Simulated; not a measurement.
# Se2Na2Ti2, a composed functional: a self-consistent calculation at fixed positions

Program: an electronic-structure code (development build), plane waves with its own PAW datasets. The cell is a known structure type with other elements put in, at an estimated volume. It was generated, and needn't be a real material.

## Input

Lengths are in Å, energies in eV and positions fractional. Keys for the starting density, mixing and convergence are left out.

```yaml
crystal:
  lattice:
    - [4.168921, 0.0, 0.0]
    - [0.0, 4.168921, 0.0]
    - [0.0, 0.0, 6.934645]
  atoms:
    - { symbol: Se, position: [0.25, 0.25, 0.723], spin: 0.0 }
    - { symbol: Se, position: [0.75, 0.75, 0.277], spin: 0.0 }
    - { symbol: Na, position: [0.25, 0.25, 0.151], spin: 0.0 }
    - { symbol: Na, position: [0.75, 0.75, 0.849], spin: 0.0 }
    - { symbol: Ti, position: [0.75, 0.25, 0.5], spin: 1.0 }
    - { symbol: Ti, position: [0.25, 0.75, 0.5], spin: 1.0 }
kpoints:
  mp_grid: { grid: [4, 4, 3], shift: [0, 0, 0] }
magnetization:
  spin_polarized: true
scf:
  occupations: { method: fermi_dirac }
hamiltonian:
  pseudopotentials: { kind: paw }
  xc:
    exchange: hjs_pbesol
    correlation: pbesol
    exx: { coeff: 0.24, omega: 0.194 }
basis:
  ecutwfc: 420
```

## Result

- Free energy: -18799.5530 eV per cell, -3133.2588 eV per atom (its zero depends on the PAW datasets)
- Energy extrapolated to zero smearing: -18799.5314 eV per cell
- Valence electrons: 74
- k-points at the start of the run: 12
- Spin: collinear
- Total spin moment of the cell: about 2.2 μB

Electrons near each atom are the smooth valence density's integral over a sphere (radii in Å: Se 1.40, Na 1.40, Ti 1.40). The spheres may overlap, only waves up to 11 Å⁻¹ are summed, and the values aren't ionic charges. The spin moments are the program's own, from other spheres that don't overlap.

| Atom | Electrons | Spin moment, μB |
|---|---|---|
| Se 1 | 15.24 | -0.01 |
| Se 2 | 15.24 | -0.01 |
| Na 3 | 8.35 | 0.00 |
| Na 4 | 8.35 | 0.00 |
| Ti 5 | 11.04 | 0.78 |
| Ti 6 | 11.04 | 0.78 |

Long-wave Fourier components of the smooth valence density, as its integral over the cell times exp(-iG·r), in electrons:

| h k l | d, Å | Re | Im |
|---|---|---|---|
| 0 0 1 | 6.935 | -16.9 | 0.00 |
| 0 1 1 | 3.573 | 12.2 | 0.00 |
| 0 1 -1 | 3.573 | -12.2 | 0.00 |
| 1 0 1 | 3.573 | 12.2 | 0.00 |
| 1 0 -1 | 3.573 | -12.2 | 0.00 |
| 0 0 2 | 3.467 | -10.8 | 0.00 |
| 1 1 0 | 2.948 | -20.5 | 0.00 |
| 1 -1 0 | 2.948 | 20.5 | 0.00 |
| 1 1 1 | 2.713 | -17.4 | 0.00 |
| 1 1 -1 | 2.713 | -17.4 | 0.00 |
| 1 -1 1 | 2.713 | 17.4 | 0.00 |
| 1 -1 -1 | 2.713 | 17.4 | 0.00 |
| 0 1 2 | 2.666 | -18.5 | 0.00 |
| 0 1 -2 | 2.666 | 18.5 | 0.00 |

This state isn't known to be the ground state.
